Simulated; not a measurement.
# CaO2H2, a composed functional: a self-consistent calculation at fixed positions

Program: an electronic-structure code (development build), plane waves with its own PAW datasets. The cell is strained, with displaced atoms. It was generated, and needn't be a real material.

## Input

Lengths are in Å, energies in eV and positions fractional. Keys for the starting density, mixing and convergence are left out.

```yaml
crystal:
  lattice:
    - [1.754939, 2.967032, -0.041946]
    - [-1.791349, 2.988054, 0.018375]
    - [-0.081959, -0.018491, 4.726974]
  atoms:
    - { symbol: Ca, position: [0.021242, 0.982835, 0.013878] }
    - { symbol: O, position: [0.358359, 0.315157, 0.234591] }
    - { symbol: O, position: [0.677887, 0.628978, 0.754792] }
    - { symbol: H, position: [0.370805, 0.295229, 0.432693] }
    - { symbol: H, position: [0.660427, 0.728459, 0.545093] }
kpoints:
  mp_grid: { grid: [6, 6, 4], shift: [0.5, 0.0, 0.0] }
magnetization:
  spin_polarized: false
scf:
  occupations: { method: fermi_dirac, width: 0.0461 }
  lower_state_search: "off"
hamiltonian:
  pseudopotentials: { kind: paw }
  xc: { exchange: r2scan, correlation: pbe }
basis:
  ecutwfc: 500
```

## Result

- Free energy: -2995.5471 eV per cell, -599.1094 eV per atom (its zero depends on the PAW datasets)
- Energy extrapolated to zero smearing: -2995.5471 eV per cell
- Valence electrons: 24
- k-points at the start of the run: 72
- Spin: not polarised

Electrons near each atom are the smooth valence density's integral over a sphere (radii in Å: Ca 1.40, O 0.95, H 0.66). The spheres may overlap, only waves up to 11 Å⁻¹ are summed, and the values aren't ionic charges.

| Atom | Electrons |
|---|---|
| Ca 1 | 8.67 |
| O 2 | 5.97 |
| O 3 | 5.83 |
| H 4 | 1.14 |
| H 5 | 0.90 |

Long-wave Fourier components of the smooth valence density, as its integral over the cell times exp(-iG·r), in electrons:

| h k l | d, Å | Re | Im |
|---|---|---|---|
| 0 0 1 | 4.725 | 6.89 | -0.70 |
| 0 1 0 | 3.062 | 0.42 | -0.29 |
| 1 0 0 | 3.030 | 0.10 | -0.16 |
| 1 1 0 | 2.977 | 1.27 | -0.25 |
| 0 1 1 | 2.600 | -2.14 | -1.34 |
| 1 0 -1 | 2.590 | 12.3 | -1.36 |
| 0 1 -1 | 2.540 | 11.7 | 1.80 |
| 1 1 -1 | 2.528 | -2.47 | 0.02 |
| 1 0 1 | 2.512 | -2.05 | -0.47 |
| 1 1 1 | 2.510 | 12.6 | 0.08 |
| 0 0 2 | 2.362 | -2.57 | -1.22 |
| 1 0 -2 | 1.894 | 6.32 | -0.32 |
| 0 1 2 | 1.894 | 6.04 | 0.44 |
| 1 1 -2 | 1.858 | 4.78 | 0.45 |

This state isn't known to be the ground state.
